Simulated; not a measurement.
# Sn2H2Ga, r2SCAN: a self-consistent calculation at fixed positions

Program: an electronic-structure code (development build), plane waves with its own PAW datasets. The cell is a known structure type with other elements put in, at an estimated volume, with no exact symmetry. It was generated, and needn't be a real material.

## Input

Lengths are in Å, energies in eV and positions fractional. Keys for the starting density, mixing and convergence are left out.

```yaml
crystal:
  lattice:
    - [2.16523343, 3.76061617, 0.00547242]
    - [-2.19426304, 3.77737616, -0.0012456]
    - [0.007186, 0.00261045, 4.66267443]
  atoms:
    - { symbol: Sn, position: [0.336549, 0.333101, 0.46561] }
    - { symbol: Sn, position: [0.667376, 0.662892, 0.525643] }
    - { symbol: H, position: [0.336814, 0.329843, 0.107514] }
    - { symbol: H, position: [0.662273, 0.665114, 0.892016] }
    - { symbol: Ga, position: [0.999941, 0.001535, 0.996927] }
kpoints:
  mp_grid: { grid: [5, 5, 4], shift: [0.5, 0.0, 0.5] }
magnetization:
  spin_polarized: false
scf:
  occupations: { method: gaussian, width: 0.0184 }
  lower_state_search: "off"
hamiltonian:
  pseudopotentials: { kind: paw }
  xc: r2scan
basis:
  ecutwfc: 500
```

## Result

- Free energy: -15895.4669 eV per cell, -3179.0934 eV per atom (its zero depends on the PAW datasets)
- Energy extrapolated to zero smearing: -15895.4669 eV per cell
- Valence electrons: 43
- k-points at the start of the run: 50
- Spin: not polarised

Electrons near each atom are the smooth valence density's integral over a sphere (radii in Å: Sn 1.40, H 0.66, Ga 1.40). The spheres may overlap, only waves up to 11 Å⁻¹ are summed, and the values aren't ionic charges.

| Atom | Electrons |
|---|---|
| Sn 1 | 12.77 |
| Sn 2 | 12.74 |
| H 3 | 0.70 |
| H 4 | 0.68 |
| Ga 5 | 11.67 |

Long-wave Fourier components of the smooth valence density, as its integral over the cell times exp(-iG·r), in electrons:

| h k l | d, Å | Re | Im |
|---|---|---|---|
| 0 0 1 | 4.663 | -9.15 | -0.37 |
| 0 1 0 | 3.786 | -0.55 | -0.23 |
| 1 1 0 | 3.769 | -0.01 | -0.11 |
| 1 0 0 | 3.761 | -0.53 | 0.12 |
| 0 1 -1 | 2.942 | 19.8 | -0.41 |
| 0 1 1 | 2.936 | 13.1 | 0.28 |
| 1 1 1 | 2.933 | 19.4 | 0.38 |
| 1 0 1 | 2.932 | 13.0 | 0.25 |
| 1 1 -1 | 2.929 | 12.6 | -0.41 |
| 1 0 -1 | 2.923 | 19.6 | -0.59 |
| 0 0 2 | 2.331 | 19.8 | 0.95 |
| 1 2 0 | 2.184 | 20.2 | 0.05 |
| 1 -1 0 | 2.180 | 20.1 | -0.23 |
| 2 1 0 | 2.170 | 20.0 | -0.18 |

This state isn't known to be the ground state.
